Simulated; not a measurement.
# S2Si2La, PBE: a self-consistent calculation at fixed positions

Program: an electronic-structure code (development build), plane waves with its own PAW datasets. The cell is a known structure type with other elements put in, then strained and with its atoms displaced. It was generated, and needn't be a real material.

## Input

Lengths are in Å, energies in eV and positions fractional. Keys for the starting density, mixing and convergence are left out.

```yaml
crystal:
  lattice:
    - [0.026828, 4.369276, -0.002873]
    - [4.404978, 0.026828, 0.009553]
    - [2.20407, 2.201611, -5.489528]
  atoms:
    - { symbol: S, position: [0.657433, 0.214982, 0.548326] }
    - { symbol: S, position: [0.208759, 0.718339, 0.533808] }
    - { symbol: Si, position: [0.352093, 0.400085, 0.243158] }
    - { symbol: Si, position: [0.677541, 0.612912, 0.761505] }
    - { symbol: La, position: [0.00562, 0.999638, 0.02234] }
kpoints:
  mp_grid: { grid: [5, 5, 4], shift: [0.5, 0.5, 0.0] }
magnetization:
  spin_polarized: false
scf:
  occupations: { method: fermi_dirac }
  lower_state_search: "off"
hamiltonian:
  pseudopotentials: { kind: paw }
  xc: pbe
basis:
  ecutwfc: 420
```

## Result

- Free energy: -9326.7774 eV per cell, -1865.3555 eV per atom (its zero depends on the PAW datasets)
- Energy extrapolated to zero smearing: -9326.7305 eV per cell
- Valence electrons: 31
- k-points at the start of the run: 51
- Spin: not polarised

Electrons near each atom are the smooth valence density's integral over a sphere (radii in Å: S 1.32, Si 1.40, La 1.40). The spheres may overlap, only waves up to 11 Å⁻¹ are summed, and the values aren't ionic charges.

| Atom | Electrons |
|---|---|
| S 1 | 5.27 |
| S 2 | 5.37 |
| Si 3 | 3.05 |
| Si 4 | 3.29 |
| La 5 | 8.13 |

Long-wave Fourier components of the smooth valence density, as its integral over the cell times exp(-iG·r), in electrons:

| h k l | d, Å | Re | Im |
|---|---|---|---|
| 0 0 1 | 5.493 | -1.02 | 1.30 |
| 0 1 0 | 4.095 | 2.95 | 0.10 |
| 0 1 1 | 4.082 | 3.53 | -0.65 |
| 1 0 1 | 4.062 | 3.25 | -0.55 |
| 1 0 0 | 4.058 | 2.79 | -0.60 |
| 1 1 1 | 3.121 | 1.16 | -3.13 |
| 1 -1 0 | 3.083 | 0.83 | -1.44 |
| 0 1 -1 | 2.822 | 4.14 | 0.35 |
| 0 1 2 | 2.810 | 4.16 | -0.86 |
| 1 0 2 | 2.808 | 3.61 | -1.06 |
| 1 0 -1 | 2.805 | 5.47 | 0.91 |
| 0 0 2 | 2.746 | 5.73 | -3.23 |
| 1 1 0 | 2.716 | 6.57 | 2.41 |
| 1 1 2 | 2.711 | 7.84 | -0.53 |

This state isn't known to be the ground state.
